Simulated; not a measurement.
# SnI4, r2SCAN0: a self-consistent calculation at fixed positions

Program: an electronic-structure code (development build), plane waves with its own PAW datasets. The cell is strained, with displaced atoms. It was generated, and needn't be a real material.

## Input

Lengths are in Å, energies in eV and positions fractional. Keys for the starting density, mixing and convergence are left out.

```yaml
crystal:
  lattice:
    - [6.263559, 0.129559, -0.048673]
    - [0.129559, 6.013771, 0.10594]
    - [-0.048673, 0.10594, 6.062292]
  atoms:
    - { symbol: Sn, position: [0.988468, 0.995075, 0.994884] }
    - { symbol: I, position: [0.244999, 0.27087, 0.254003] }
    - { symbol: I, position: [0.741113, 0.767409, 0.264429] }
    - { symbol: I, position: [0.235844, 0.754879, 0.751065] }
    - { symbol: I, position: [0.75699, 0.241212, 0.753034] }
kpoints:
  mp_grid: { grid: [2, 2, 2], shift: [0, 0, 0] }
magnetization:
  spin_polarized: false
scf:
  occupations: { method: cold, width: 0.0552 }
hamiltonian:
  pseudopotentials: { kind: paw }
  xc: r2scan0
basis:
  ecutwfc: 500
```

## Result

The hybrid ran on the mesh above. Its free energy and density were then corrected to a 3×3×3 mesh, by adding the change that an r2SCAN run showed between the two meshes.

- Free energy: -36152.7805 eV per cell, -7230.5561 eV per atom (its zero depends on the PAW datasets)
- Valence electrons: 82
- k-points at the start of the run: 8
- Spin: not polarised

Electrons near each atom are the smooth valence density's integral over a sphere (radii in Å: Sn 1.40, I 1.40). The spheres may overlap, only waves up to 11 Å⁻¹ are summed, and the values aren't ionic charges.

| Atom | Electrons |
|---|---|
| Sn 1 | 12.30 |
| I 2 | 15.06 |
| I 3 | 15.10 |
| I 4 | 15.12 |
| I 5 | 15.19 |

Long-wave Fourier components of the smooth valence density, as the integral over the cell of the density times exp(-iG·r), in electrons:

| h k l | d, Å | Re | Im |
|---|---|---|---|
| 1 0 0 | 6.259 | 13.5 | 0.84 |
| 0 0 1 | 6.059 | 10.5 | 0.37 |
| 0 1 0 | 6.007 | 12.7 | 0.35 |
| 1 1 0 | 4.429 | 10.1 | 3.99 |
| 1 0 -1 | 4.391 | 10.2 | -2.33 |
| 0 1 1 | 4.344 | 9.88 | 1.09 |
| 1 0 1 | 4.317 | 9.90 | 2.44 |
| 1 -1 0 | 4.244 | 9.76 | 4.32 |
| 0 1 -1 | 4.192 | 9.83 | -2.38 |
| 1 1 1 | 3.600 | 11.8 | 47.6 |
| 1 1 -1 | 3.552 | 9.85 | -45.4 |
| 1 -1 -1 | 3.538 | 3.59 | 45.4 |
| 1 -1 1 | 3.418 | 11.2 | -43.9 |
| 2 0 0 | 3.129 | -33.2 | -1.52 |

This state isn't known to be the ground state.
